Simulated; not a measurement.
# Sr2I4, r2SCAN: a self-consistent calculation at fixed positions

Program: an electronic-structure code (development build), plane waves with its own PAW datasets. The cell is a known structure type with other elements put in, then strained and with its atoms displaced. It was generated, and needn't be a real material.

## Input

Lengths are in Å, energies in eV and positions fractional. Keys for the starting density, mixing and convergence are left out.

```yaml
crystal:
  lattice:
    - [-3.136142, 4.810363, 4.809507]
    - [6.094046, 0.05332, -0.162076]
    - [3.223112, 4.94258, -4.888152]
  atoms:
    - { symbol: Sr, position: [0.297951, 0.085547, 0.195798] }
    - { symbol: Sr, position: [0.703387, 0.941779, 0.781807] }
    - { symbol: I, position: [0.265542, 0.373405, 0.578153] }
    - { symbol: I, position: [0.856946, 0.251779, 0.256952] }
    - { symbol: I, position: [0.672831, 0.549082, 0.467916] }
    - { symbol: I, position: [0.108196, 0.698365, 0.742782] }
kpoints:
  mp_grid: { grid: [3, 4, 3], shift: [0.0, 0.5, 0.0] }
magnetization:
  spin_polarized: false
scf:
  occupations: { method: fermi_dirac }
  lower_state_search: "off"
hamiltonian:
  pseudopotentials: { kind: paw }
  xc: r2scan
basis:
  ecutwfc: 500
```

## Result

- Free energy: -37226.9247 eV per cell, -6204.4875 eV per atom (its zero depends on the PAW datasets)
- Energy extrapolated to zero smearing: -37226.8955 eV per cell
- Valence electrons: 88
- k-points at the start of the run: 18
- Spin: not polarised

Electrons near each atom are the smooth valence density's integral over a sphere (radii in Å: Sr 1.40, I 1.40). The spheres may overlap, only waves up to 11 Å⁻¹ are summed, and the values aren't ionic charges.

| Atom | Electrons |
|---|---|
| Sr 1 | 7.82 |
| Sr 2 | 7.84 |
| I 3 | 15.14 |
| I 4 | 15.08 |
| I 5 | 15.14 |
| I 6 | 15.09 |

Long-wave Fourier components of the smooth valence density, as its integral over the cell times exp(-iG·r), in electrons:

| h k l | d, Å | Re | Im |
|---|---|---|---|
| 0 0 1 | 6.867 | -25.7 | 4.52 |
| 1 0 0 | 6.761 | 8.24 | 0.72 |
| 1 -1 -1 | 5.260 | -14.7 | -0.38 |
| 0 1 1 | 5.203 | -2.35 | -1.52 |
| 1 -1 0 | 5.124 | -0.05 | 0.22 |
| 0 1 0 | 5.007 | -15.3 | -7.56 |
| 1 0 1 | 4.875 | 21.6 | 1.97 |
| 1 0 -1 | 4.762 | -10.3 | -3.58 |
| 0 1 2 | 3.618 | -28.4 | 1.38 |
| 1 -1 -2 | 3.613 | 27.5 | -0.46 |
| 2 -1 -1 | 3.555 | -14.9 | -4.37 |
| 2 -1 0 | 3.535 | -23.5 | -0.84 |
| 1 1 1 | 3.503 | -29.8 | -5.39 |
| 1 -1 1 | 3.483 | -16.5 | 1.99 |

This state isn't known to be the ground state.
